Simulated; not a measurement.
# MoCl6Ba2, PBE: a self-consistent calculation at fixed positions

Program: an electronic-structure code (development build), plane waves with its own PAW datasets. The cell is a known structure type with other elements put in, then strained and with its atoms displaced. It was generated, and needn't be a real material.

## Input

Lengths are in Å, energies in eV and positions fractional. Keys for the starting density, mixing and convergence are left out.

```yaml
crystal:
  lattice:
    - [-0.017964, 4.959307, 4.929352]
    - [4.912747, -0.005656, 4.917043]
    - [4.947648, 4.9819, -0.040557]
  atoms:
    - { symbol: Mo, position: [0.995985, 0.014453, 0.995402] }
    - { symbol: Cl, position: [0.75858, 0.245127, 0.246501] }
    - { symbol: Cl, position: [0.261371, 0.762104, 0.213086] }
    - { symbol: Cl, position: [0.238155, 0.765509, 0.767049] }
    - { symbol: Cl, position: [0.746027, 0.227914, 0.778765] }
    - { symbol: Cl, position: [0.226902, 0.226443, 0.765033] }
    - { symbol: Cl, position: [0.764123, 0.774445, 0.23412] }
    - { symbol: Ba, position: [0.257211, 0.235529, 0.255471] }
    - { symbol: Ba, position: [0.773665, 0.729977, 0.731922] }
kpoints:
  mp_grid: { grid: [3, 3, 3], shift: [0.0, 0.5, 0.0] }
magnetization:
  spin_polarized: false
scf:
  occupations: { method: fermi_dirac }
  lower_state_search: "off"
hamiltonian:
  pseudopotentials: { kind: paw }
  xc: pbe
basis:
  ecutwfc: 420
```

## Result

- Free energy: -23346.5336 eV per cell, -2594.0593 eV per atom (its zero depends on the PAW datasets)
- Energy extrapolated to zero smearing: -23346.3986 eV per cell
- Valence electrons: 76
- k-points at the start of the run: 14
- Spin: not polarised

Electrons near each atom are the smooth valence density's integral over a sphere (radii in Å: Mo 1.40, Cl 1.28, Ba 1.40). The spheres may overlap, only waves up to 11 Å⁻¹ are summed, and the values aren't ionic charges.

| Atom | Electrons |
|---|---|
| Mo 1 | 13.15 |
| Cl 2 | 6.28 |
| Cl 3 | 6.28 |
| Cl 4 | 6.30 |
| Cl 5 | 6.31 |
| Cl 6 | 6.40 |
| Cl 7 | 6.31 |
| Ba 8 | 7.27 |
| Ba 9 | 7.27 |

Long-wave Fourier components of the smooth valence density, as its integral over the cell times exp(-iG·r), in electrons:

| h k l | d, Å | Re | Im |
|---|---|---|---|
| 0 0 1 | 5.756 | 14.9 | 0.31 |
| 1 0 0 | 5.721 | 13.8 | 0.30 |
| 0 1 0 | 5.702 | 15.1 | -1.06 |
| 1 1 1 | 5.693 | 15.5 | -0.37 |
| 1 0 1 | 4.973 | 9.73 | 1.29 |
| 1 1 0 | 4.943 | 9.85 | -1.31 |
| 0 1 1 | 4.939 | 9.79 | -1.11 |
| 0 1 -1 | 3.516 | 9.66 | -0.40 |
| 1 0 -1 | 3.513 | 8.94 | -2.29 |
| 1 1 2 | 3.510 | 9.38 | 1.41 |
| 1 -1 0 | 3.499 | 8.87 | -0.36 |
| 2 1 1 | 3.496 | 9.39 | -1.53 |
| 1 2 1 | 3.475 | 9.29 | 1.41 |
| 1 0 2 | 3.006 | 6.83 | 0.57 |

This state isn't known to be the ground state.
